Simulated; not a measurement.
# AsNi2B2, r2SCANh: a self-consistent calculation at fixed positions

Program: an electronic-structure code (development build), plane waves with its own PAW datasets. The cell is a known structure type with other elements put in, at an estimated volume. It was generated, and needn't be a real material.

## Input

Lengths are in Å, energies in eV and positions fractional. Keys for the starting density, mixing and convergence are left out.

```yaml
crystal:
  lattice:
    - [0.0, 3.3792128, 0.0]
    - [3.3792128, 0.0, 0.0]
    - [1.6896064, 1.6896064, -4.50991543]
  atoms:
    - { symbol: As, position: [0.0, 0.0, 0.0] }
    - { symbol: Ni, position: [0.75, 0.25, 0.5], spin: 2.0 }
    - { symbol: Ni, position: [0.25, 0.75, 0.5], spin: 2.0 }
    - { symbol: B, position: [0.375, 0.375, 0.25] }
    - { symbol: B, position: [0.625, 0.625, 0.75] }
kpoints:
  mp_grid: { grid: [3, 3, 2], shift: [0, 0, 0] }
magnetization:
  spin_polarized: true
scf:
  occupations: { method: fermi_dirac }
hamiltonian:
  pseudopotentials: { kind: paw }
  xc: r2scanh
basis:
  ecutwfc: 500
```

## Result

The hybrid ran on the mesh above. Its free energy and density were then corrected to a 6×6×4 mesh, by adding the change that an r2SCAN run showed between the two meshes.

- Free energy: -16863.1564 eV per cell, -3372.6313 eV per atom (its zero depends on the PAW datasets)
- Valence electrons: 57
- k-points at the start of the run: 8
- Spin: collinear, with every site's spin moment under 0.01 μB

Electrons near each atom are the smooth valence density's integral over a sphere (radii in Å: As 1.40, Ni 1.38, B 1.15). The spheres may overlap, only waves up to 11 Å⁻¹ are summed, and the values aren't ionic charges.

| Atom | Electrons |
|---|---|
| As 1 | 13.86 |
| Ni 2 | 18.56 |
| Ni 3 | 18.56 |
| B 4 | 2.89 |
| B 5 | 2.89 |

Long-wave Fourier components of the smooth valence density, as its integral over the cell times exp(-iG·r), in electrons:

| h k l | d, Å | Re | Im |
|---|---|---|---|
| 0 0 1 | 4.510 | -19.3 | 0.00 |
| 0 1 0 | 3.164 | 8.26 | 0.00 |
| 0 1 1 | 3.164 | 8.26 | 0.00 |
| 1 0 0 | 3.164 | 8.26 | 0.00 |
| 1 0 1 | 3.164 | 8.26 | 0.00 |
| 1 1 1 | 2.389 | -13.9 | 0.00 |
| 1 -1 0 | 2.389 | -13.9 | 0.00 |
| 0 0 2 | 2.255 | 29.7 | 0.00 |
| 0 1 2 | 2.246 | 9.01 | 0.00 |
| 0 1 -1 | 2.246 | 9.02 | 0.00 |
| 1 0 2 | 2.246 | 9.01 | 0.00 |
| 1 0 -1 | 2.246 | 9.02 | 0.00 |
| 1 1 0 | 2.111 | 29.4 | 0.00 |
| 1 1 2 | 2.111 | 29.4 | 0.00 |

This state isn't known to be the ground state.
